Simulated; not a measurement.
# Fe2O4Au2, r2SCAN: a self-consistent calculation at fixed positions

Program: an electronic-structure code (development build), plane waves with its own PAW datasets. The cell is a known structure type with other elements put in, then strained and with its atoms displaced. It was generated, and needn't be a real material.

## Input

Lengths are in Å, energies in eV and positions fractional. Keys for the starting density, mixing and convergence are left out.

```yaml
crystal:
  lattice:
    - [1.486818, 2.505287, 0.021617]
    - [-1.526243, 2.528049, 0.03081]
    - [-0.037497, 0.123455, 12.694097]
  atoms:
    - { symbol: Fe, position: [0.003805, 0.932052, 0.005943], spin: 4.0 }
    - { symbol: Fe, position: [0.053966, 0.029659, 0.490243], spin: -4.0 }
    - { symbol: O, position: [0.270311, 0.40001, 0.076831] }
    - { symbol: O, position: [0.663952, 0.701465, 0.571315] }
    - { symbol: O, position: [0.292431, 0.354052, 0.420102] }
    - { symbol: O, position: [0.663542, 0.671385, 0.916469] }
    - { symbol: Au, position: [0.381554, 0.292926, 0.239936] }
    - { symbol: Au, position: [0.682731, 0.658698, 0.75508] }
kpoints:
  mp_grid: { grid: [7, 7, 2], shift: [0.0, 0.0, 0.5] }
magnetization:
  spin_polarized: true
scf:
  occupations: { method: fermi_dirac }
hamiltonian:
  pseudopotentials: { kind: paw }
  xc: r2scan
basis:
  ecutwfc: 500
```

## Result

- Free energy: -37568.5960 eV per cell, -4696.0745 eV per atom (its zero depends on the PAW datasets)
- Energy extrapolated to zero smearing: -37568.5521 eV per cell
- Valence electrons: 94
- k-points at the start of the run: 49
- Spin: collinear
- Total spin moment of the cell: about 0.0 μB

Electrons near each atom are the smooth valence density's integral over a sphere (radii in Å: Fe 1.40, O 0.95, Au 1.40). The spheres may overlap, only waves up to 11 Å⁻¹ are summed, and the values aren't ionic charges. The spin moments are the program's own, from other spheres that don't overlap.

| Atom | Electrons | Spin moment, μB |
|---|---|---|
| Fe 1 | 16.66 | 3.30 |
| Fe 2 | 16.73 | -3.37 |
| O 3 | 5.91 | 0.25 |
| O 4 | 5.71 | -0.28 |
| O 5 | 5.85 | -0.25 |
| O 6 | 5.74 | 0.27 |
| Au 7 | 17.81 | 0.01 |
| Au 8 | 17.79 | 0.00 |

Long-wave Fourier components of the smooth valence density, as its integral over the cell times exp(-iG·r), in electrons:

| h k l | d, Å | Re | Im |
|---|---|---|---|
| 0 0 1 | 12.692 | 1.61 | -1.55 |
| 0 0 2 | 6.346 | 7.80 | 0.25 |
| 0 0 3 | 4.231 | -4.90 | -4.03 |
| 0 0 4 | 3.173 | 39.9 | 1.95 |
| 0 1 0 | 2.603 | 2.43 | 2.92 |
| 1 0 0 | 2.568 | 2.72 | -2.33 |
| 0 1 1 | 2.557 | -26.1 | 3.61 |
| 0 1 -1 | 2.542 | 21.3 | 8.53 |
| 0 0 5 | 2.538 | 4.32 | -4.48 |
| 1 0 1 | 2.519 | -21.9 | 3.75 |
| 1 1 0 | 2.516 | -0.65 | -0.30 |
| 1 0 -1 | 2.514 | 23.0 | 1.67 |
| 1 1 1 | 2.478 | 23.5 | 7.45 |
| 1 1 -1 | 2.459 | -20.9 | 11.0 |

This state isn't known to be the ground state.
